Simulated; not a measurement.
# Mn6Zn2N2, PBE +U: a self-consistent calculation at fixed positions

Program: an electronic-structure code (development build), plane waves with its own PAW datasets. The cell is a slab in vacuum. It was generated, and needn't be a real material.

## Input

Lengths are in Å, energies in eV and positions fractional. Keys for the starting density, mixing and convergence are left out.

```yaml
crystal:
  lattice:
    - [3.924456, 0.0, 0.0]
    - [0.023537, 3.937541, 0.0]
    - [0.0, 0.0, 22.94012986]
  atoms:
    - { symbol: Mn, position: [0.503841, 0.513651, 0.37052973], spin: 4.5 }
    - { symbol: Mn, position: [0.493518, 0.486046, 0.54273353], spin: -4.5 }
    - { symbol: Mn, position: [0.003203, 0.494929, 0.45585907], spin: 4.5 }
    - { symbol: Mn, position: [0.991686, 0.508082, 0.62947028], spin: 4.5 }
    - { symbol: Mn, position: [0.499141, 0.991712, 0.45710141], spin: 4.5 }
    - { symbol: Mn, position: [0.49386, 0.00696, 0.62848089], spin: 4.5 }
    - { symbol: Zn, position: [0.003948, 0.988386, 0.37177012] }
    - { symbol: Zn, position: [0.012974, 0.986114, 0.54609334] }
    - { symbol: "N", position: [0.504216, 0.488949, 0.45757706] }
    - { symbol: "N", position: [0.49747, 0.474703, 0.62801989] }
kpoints:
  mp_grid: { grid: [5, 5, 1], shift: [0.0, 0.0, 0.0] }
magnetization:
  spin_polarized: true
scf:
  occupations: { method: fermi_dirac }
hamiltonian:
  pseudopotentials: { kind: paw }
  xc: pbe
  hubbard:
    sites: [{ species: Mn, l: d, u_eff: 6.24 }]
    projectors: all-electron-ortho-atomic
efield:
  axis: 3
  dipole_correction: true
basis:
  ecutwfc: 420
```

## Result

- Free energy: -30782.4921 eV per cell, -3078.2492 eV per atom (its zero depends on the PAW datasets)
- Energy extrapolated to zero smearing: -30782.4423 eV per cell
- Valence electrons: 124
- k-points at the start of the run: 13
- Spin: collinear
- Total spin moment of the cell: about -0.7 μB

Electrons near each atom are the smooth valence density's integral over a sphere (radii in Å: Mn 1.40, Zn 1.40, N 1.02). The spheres may overlap, only waves up to 11 Å⁻¹ are summed, and the values aren't ionic charges. The spin moments are the program's own, from other spheres that don't overlap.

| Atom | Electrons | Spin moment, μB |
|---|---|---|
| Mn 1 | 14.13 | -3.91 |
| Mn 2 | 14.77 | -3.56 |
| Mn 3 | 14.72 | 3.64 |
| Mn 4 | 14.56 | -3.67 |
| Mn 5 | 14.71 | 3.64 |
| Mn 6 | 14.65 | 3.50 |
| Zn 7 | 11.30 | -0.03 |
| Zn 8 | 11.52 | 0.01 |
| N 9 | 5.27 | -0.05 |
| N 10 | 5.17 | 0.03 |

Long-wave Fourier components of the smooth valence density, as its integral over the cell times exp(-iG·r), in electrons:

| h k l | d, Å | Re | Im |
|---|---|---|---|
| 0 0 1 | 22.940 | -102 | 3.74 |
| 0 0 2 | 11.470 | 48.3 | -4.01 |
| 0 0 3 | 7.647 | 4.48 | -0.18 |
| 0 0 4 | 5.735 | -29.8 | 6.64 |
| 0 0 5 | 4.588 | 21.9 | -11.6 |
| 0 1 0 | 3.938 | -12.3 | 0.91 |
| 1 0 0 | 3.924 | -12.4 | -1.32 |
| 0 1 1 | 3.881 | 11.7 | -1.15 |
| 0 1 -1 | 3.881 | 8.41 | 0.04 |
| 1 0 1 | 3.868 | 10.6 | 0.58 |
| 1 0 -1 | 3.868 | 10.1 | 2.03 |
| 0 0 6 | 3.823 | 3.13 | 12.4 |
| 0 1 2 | 3.724 | -7.04 | 0.16 |
| 0 1 -2 | 3.724 | -2.48 | -0.71 |

This state isn't known to be the ground state.
